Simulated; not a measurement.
# Tl5Zr2S6, PBE: a self-consistent calculation at fixed positions

Program: an electronic-structure code (development build), plane waves with its own PAW datasets. The cell is a crystal's, with a point defect. It was generated, and needn't be a real material.

## Input

Lengths are in Å, energies in eV and positions fractional. Keys for the starting density, mixing and convergence are left out.

```yaml
crystal:
  lattice:
    - [8.612536, 0.109631, -0.071388]
    - [0.052145, 3.848339, 0.037384]
    - [-1.54651, 0.082644, 10.577606]
  atoms:
    - { symbol: Tl, position: [0.056571, 0.27069, 0.665549] }
    - { symbol: Tl, position: [0.94368, 0.748692, 0.340612] }
    - { symbol: Tl, position: [0.74935, 0.261138, 0.004867] }
    - { symbol: Tl, position: [0.235315, 0.778819, 0.99716] }
    - { symbol: Zr, position: [0.408952, 0.259801, 0.339678] }
    - { symbol: Zr, position: [0.577685, 0.769383, 0.665645] }
    - { symbol: S, position: [0.141078, 0.226896, 0.193515] }
    - { symbol: S, position: [0.865581, 0.745596, 0.805062] }
    - { symbol: S, position: [0.460367, 0.226531, 0.785414] }
    - { symbol: S, position: [0.54436, 0.706744, 0.218404] }
    - { symbol: S, position: [0.688502, 0.258934, 0.513503] }
    - { symbol: S, position: [0.30855, 0.750033, 0.487232] }
    - { symbol: Tl, position: [0.980784, 0.211784, 0.878732] }
kpoints:
  mp_grid: { grid: [2, 5, 2], shift: [0.0, 0.5, 0.5] }
magnetization:
  spin_polarized: false
scf:
  occupations: { method: fermi_dirac }
  lower_state_search: "off"
hamiltonian:
  pseudopotentials: { kind: paw }
  xc: pbe
basis:
  ecutwfc: 420
```

## Result

- Free energy: -71005.7883 eV per cell, -5461.9837 eV per atom (its zero depends on the PAW datasets)
- Energy extrapolated to zero smearing: -71005.7114 eV per cell
- Valence electrons: 125
- k-points at the start of the run: 10
- Spin: not polarised

Electrons near each atom are the smooth valence density's integral over a sphere (radii in Å: Tl 1.40, Zr 1.40, S 1.32). The spheres may overlap, only waves up to 11 Å⁻¹ are summed, and the values aren't ionic charges.

| Atom | Electrons |
|---|---|
| Tl 1 | 11.32 |
| Tl 2 | 11.12 |
| Tl 3 | 11.26 |
| Tl 4 | 11.23 |
| Zr 5 | 9.78 |
| Zr 6 | 9.79 |
| S 7 | 5.24 |
| S 8 | 5.78 |
| S 9 | 5.30 |
| S 10 | 5.24 |
| S 11 | 5.25 |
| S 12 | 5.29 |
| Tl 13 | 12.02 |

Long-wave Fourier components of the smooth valence density, as its integral over the cell times exp(-iG·r), in electrons:

| h k l | d, Å | Re | Im |
|---|---|---|---|
| 0 0 1 | 10.563 | 3.88 | 8.64 |
| 1 0 0 | 8.509 | 8.90 | 0.55 |
| 1 0 -1 | 7.186 | 19.4 | -6.33 |
| 1 0 1 | 6.180 | 3.04 | 8.53 |
| 0 0 2 | 5.281 | -3.04 | 10.7 |
| 1 0 -2 | 4.831 | 0.67 | -9.87 |
| 2 0 0 | 4.254 | 12.2 | 0.59 |
| 1 0 2 | 4.208 | -0.58 | 9.63 |
| 2 0 -1 | 4.174 | -25.3 | -8.66 |
| 0 1 0 | 3.847 | 2.01 | -8.46 |
| 2 0 1 | 3.752 | -6.02 | 6.44 |
| 0 1 1 | 3.638 | 10.8 | -3.60 |
| 2 0 -2 | 3.593 | -5.46 | -8.75 |
| 0 1 -1 | 3.592 | -4.91 | -8.60 |

This state isn't known to be the ground state.
